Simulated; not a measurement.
# GaNb4S8, a composed functional: a self-consistent calculation at fixed positions

Program: an electronic-structure code (development build), plane waves with its own PAW datasets. The cell is a slab in vacuum. It was generated, and needn't be a real material.

## Input

Lengths are in Å, energies in eV and positions fractional. Keys for the starting density, mixing and convergence are left out.

```yaml
crystal:
  lattice:
    - [7.1409, 0.0, 0.0]
    - [3.416793, -5.907831, 0.0]
    - [0.0, 0.0, 22.07907298]
  atoms:
    - { symbol: Ga, position: [0.184418, 0.189585, 0.51379598] }
    - { symbol: Nb, position: [0.658528, 0.65151, 0.39460015] }
    - { symbol: Nb, position: [0.223374, 0.62716, 0.39872603] }
    - { symbol: Nb, position: [0.606727, 0.26128, 0.38497993] }
    - { symbol: Nb, position: [0.889949, 0.845907, 0.55801528] }
    - { symbol: S, position: [0.73145, 0.666726, 0.603302] }
    - { symbol: S, position: [0.188886, 0.711996, 0.6144667] }
    - { symbol: S, position: [0.696881, 0.190779, 0.61247447] }
    - { symbol: S, position: [0.472303, 0.536011, 0.47648522] }
    - { symbol: S, position: [0.982163, 0.035472, 0.48503157] }
    - { symbol: S, position: [0.515681, 0.040316, 0.48521994] }
    - { symbol: S, position: [0.018981, 0.518714, 0.47277128] }
    - { symbol: S, position: [0.207581, 0.212895, 0.61502007] }
kpoints:
  mp_grid: { grid: [3, 3, 1], shift: [0.5, 0.5, 0.0] }
magnetization:
  spin_polarized: false
scf:
  occupations: { method: fermi_dirac, width: 0.02 }
  lower_state_search: "off"
hamiltonian:
  pseudopotentials: { kind: paw }
  xc: { exchange: { b88: 0.78, slater: 0.22 }, correlation: pbe }
efield:
  axis: 3
  dipole_correction: true
basis:
  ecutwfc: 420
```

## Result

- Free energy: -29029.0306 eV per cell, -2233.0024 eV per atom (its zero depends on the PAW datasets)
- Energy extrapolated to zero smearing: -29029.0143 eV per cell
- Valence electrons: 113
- k-points at the start of the run: 5
- Spin: not polarised

Electrons near each atom are the smooth valence density's integral over a sphere (radii in Å: Ga 1.40, Nb 1.40, S 1.32). The spheres may overlap, only waves up to 11 Å⁻¹ are summed, and the values aren't ionic charges.

| Atom | Electrons |
|---|---|
| Ga 1 | 12.66 |
| Nb 2 | 10.97 |
| Nb 3 | 11.26 |
| Nb 4 | 11.14 |
| Nb 5 | 11.62 |
| S 6 | 5.13 |
| S 7 | 5.16 |
| S 8 | 5.03 |
| S 9 | 5.30 |
| S 10 | 5.38 |
| S 11 | 5.29 |
| S 12 | 5.45 |
| S 13 | 4.97 |

Long-wave Fourier components of the smooth valence density, as the integral over the cell of the density times exp(-iG·r), in electrons:

| h k l | d, Å | Re | Im |
|---|---|---|---|
| 0 0 1 | 22.079 | -96.3 | -5.91 |
| 0 0 2 | 11.040 | 55.3 | 8.74 |
| 0 0 3 | 7.360 | -11.0 | -7.24 |
| 1 0 0 | 6.181 | 1.22 | 1.09 |
| 1 1 0 | 6.041 | 0.60 | 11.8 |
| 1 0 1 | 5.953 | -1.38 | 12.6 |
| 1 0 -1 | 5.953 | -5.40 | -11.5 |
| 0 1 0 | 5.908 | -5.08 | 2.72 |
| 1 1 1 | 5.827 | 2.27 | -16.4 |
| 1 1 -1 | 5.827 | 0.85 | -1.84 |
| 0 1 1 | 5.707 | 3.20 | 9.91 |
| 0 1 -1 | 5.707 | 1.27 | -13.2 |
| 0 0 4 | 5.520 | -17.2 | 2.23 |
| 1 0 2 | 5.394 | 6.42 | -23.5 |

This state isn't known to be the ground state.
